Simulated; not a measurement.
# BeTe, r2SCAN: a self-consistent calculation at fixed positions

Program: an electronic-structure code (development build), plane waves with its own PAW datasets. The cell matches entry 9008838 of the Crystallography Open Database, at 0.997 times its volume per atom.

## Input

Lengths are in Å, energies in eV and positions fractional. Keys for the starting density, mixing and convergence are left out.

```yaml
crystal:
  lattice:
    - [0.0, 2.766973, 2.766973]
    - [2.766973, 0.0, 2.766973]
    - [2.766973, 2.766973, 0.0]
  atoms:
    - { symbol: Be, position: [0.0, 0.0, 0.0] }
    - { symbol: Te, position: [0.25, 0.25, 0.25] }
kpoints:
  mp_grid: { grid: [6, 6, 6], shift: [0.0, 0.0, 0.0] }
magnetization:
  spin_polarized: false
scf:
  occupations: { method: fermi_dirac }
  lower_state_search: "off"
hamiltonian:
  pseudopotentials: { kind: paw }
  xc: r2scan
basis:
  ecutwfc: 500
```

## Result

- Free energy: -7089.0455 eV per cell, -3544.5228 eV per atom (its zero depends on the PAW datasets)
- Energy extrapolated to zero smearing: -7089.0455 eV per cell
- Valence electrons: 18
- k-points at the start of the run: 16
- Spin: not polarised

Electrons near each atom are the smooth valence density's integral over a sphere (radii in Å: Be 1.31, Te 1.40). The spheres may overlap, only waves up to 11 Å⁻¹ are summed, and the values aren't ionic charges.

| Atom | Electrons |
|---|---|
| Be 1 | 2.03 |
| Te 2 | 14.36 |

Long-wave Fourier components of the smooth valence density, as its integral over the cell times exp(-iG·r), in electrons:

| h k l | d, Å | Re | Im |
|---|---|---|---|
| 0 0 1 | 3.195 | 0.66 | -9.94 |
| 0 1 0 | 3.195 | 0.66 | -9.94 |
| 1 0 0 | 3.195 | 0.66 | -9.94 |
| 1 1 1 | 3.195 | 0.66 | 9.94 |
| 0 1 1 | 2.767 | -8.32 | 0.00 |
| 1 0 1 | 2.767 | -8.32 | 0.00 |
| 1 1 0 | 2.767 | -8.32 | 0.00 |
| 0 1 -1 | 1.956 | 5.79 | 0.00 |
| 1 0 -1 | 1.956 | 5.79 | 0.00 |
| 1 1 2 | 1.956 | 5.79 | 0.00 |
| 1 2 1 | 1.956 | 5.79 | 0.00 |
| 1 -1 0 | 1.956 | 5.79 | 0.00 |
| 2 1 1 | 1.956 | 5.79 | 0.00 |
| 0 1 2 | 1.669 | -0.11 | 4.51 |

This state isn't known to be the ground state.
